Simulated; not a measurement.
# O6Ta6Ga, r2SCAN: a self-consistent calculation at fixed positions

Program: an electronic-structure code (development build), plane waves with its own PAW datasets. The cell is a known structure type with other elements put in, at an estimated volume. It was generated, and needn't be a real material.

## Input

Lengths are in Å, energies in eV and positions fractional. Keys for the starting density, mixing and convergence are left out.

```yaml
crystal:
  lattice:
    - [4.125445, 2.38183, 2.686284]
    - [-4.125445, 2.38183, 2.686284]
    - [0.0, -4.763652, 2.686284]
  atoms:
    - { symbol: O, position: [0.28648, 0.95303, 0.11821] }
    - { symbol: O, position: [0.11821, 0.28648, 0.95303] }
    - { symbol: O, position: [0.95303, 0.11821, 0.28648] }
    - { symbol: O, position: [0.71352, 0.04697, 0.88179] }
    - { symbol: O, position: [0.88179, 0.71352, 0.04697] }
    - { symbol: O, position: [0.04697, 0.88179, 0.71352] }
    - { symbol: Ta, position: [0.15165, 0.28572, 0.57163] }
    - { symbol: Ta, position: [0.57163, 0.15165, 0.28572] }
    - { symbol: Ta, position: [0.28572, 0.57163, 0.15165] }
    - { symbol: Ta, position: [0.84835, 0.71428, 0.42837] }
    - { symbol: Ta, position: [0.42837, 0.84835, 0.71428] }
    - { symbol: Ta, position: [0.71428, 0.42837, 0.84835] }
    - { symbol: Ga, position: [0.0, 0.0, 0.0] }
kpoints:
  mp_grid: { grid: [4, 4, 4], shift: [0.0, 0.0, 0.0] }
magnetization:
  spin_polarized: false
scf:
  occupations: { method: fermi_dirac, width: 0.0514 }
  lower_state_search: "off"
hamiltonian:
  pseudopotentials: { kind: paw }
  xc: r2scan
basis:
  ecutwfc: 500
```

## Result

- Free energy: -66862.6202 eV per cell, -5143.2785 eV per atom (its zero depends on the PAW datasets)
- Energy extrapolated to zero smearing: -66862.5819 eV per cell
- Valence electrons: 127
- k-points at the start of the run: 14
- Spin: not polarised

Electrons near each atom are the smooth valence density's integral over a sphere (radii in Å: O 0.95, Ta 1.40, Ga 1.40). The spheres may overlap, only waves up to 11 Å⁻¹ are summed, and the values aren't ionic charges.

| Atom | Electrons |
|---|---|
| O 1 | 6.10 |
| O 2 | 6.10 |
| O 3 | 6.10 |
| O 4 | 6.10 |
| O 5 | 6.10 |
| O 6 | 6.10 |
| Ta 7 | 11.59 |
| Ta 8 | 11.59 |
| Ta 9 | 11.59 |
| Ta 10 | 11.59 |
| Ta 11 | 11.59 |
| Ta 12 | 11.59 |
| Ga 13 | 17.47 |

Long-wave Fourier components of the smooth valence density, as its integral over the cell times exp(-iG·r), in electrons:

| h k l | d, Å | Re | Im |
|---|---|---|---|
| 0 0 1 | 5.346 | 15.9 | 0.00 |
| 0 1 0 | 5.346 | 15.9 | 0.00 |
| 1 0 0 | 5.346 | 15.9 | 0.00 |
| 1 -1 0 | 4.125 | 8.08 | 0.00 |
| 0 1 -1 | 4.125 | 8.08 | 0.00 |
| 1 0 -1 | 4.125 | 8.08 | 0.00 |
| 0 1 1 | 3.510 | 4.06 | 0.00 |
| 1 0 1 | 3.510 | 4.06 | 0.00 |
| 1 1 0 | 3.510 | 4.06 | 0.00 |
| 1 1 -1 | 3.266 | 1.99 | 0.00 |
| 1 -1 1 | 3.266 | 1.99 | 0.00 |
| 1 -1 -1 | 3.266 | 1.99 | 0.00 |
| 1 1 1 | 2.686 | 27.3 | 0.00 |
| 0 0 2 | 2.673 | 2.03 | 0.00 |

This state isn't known to be the ground state.
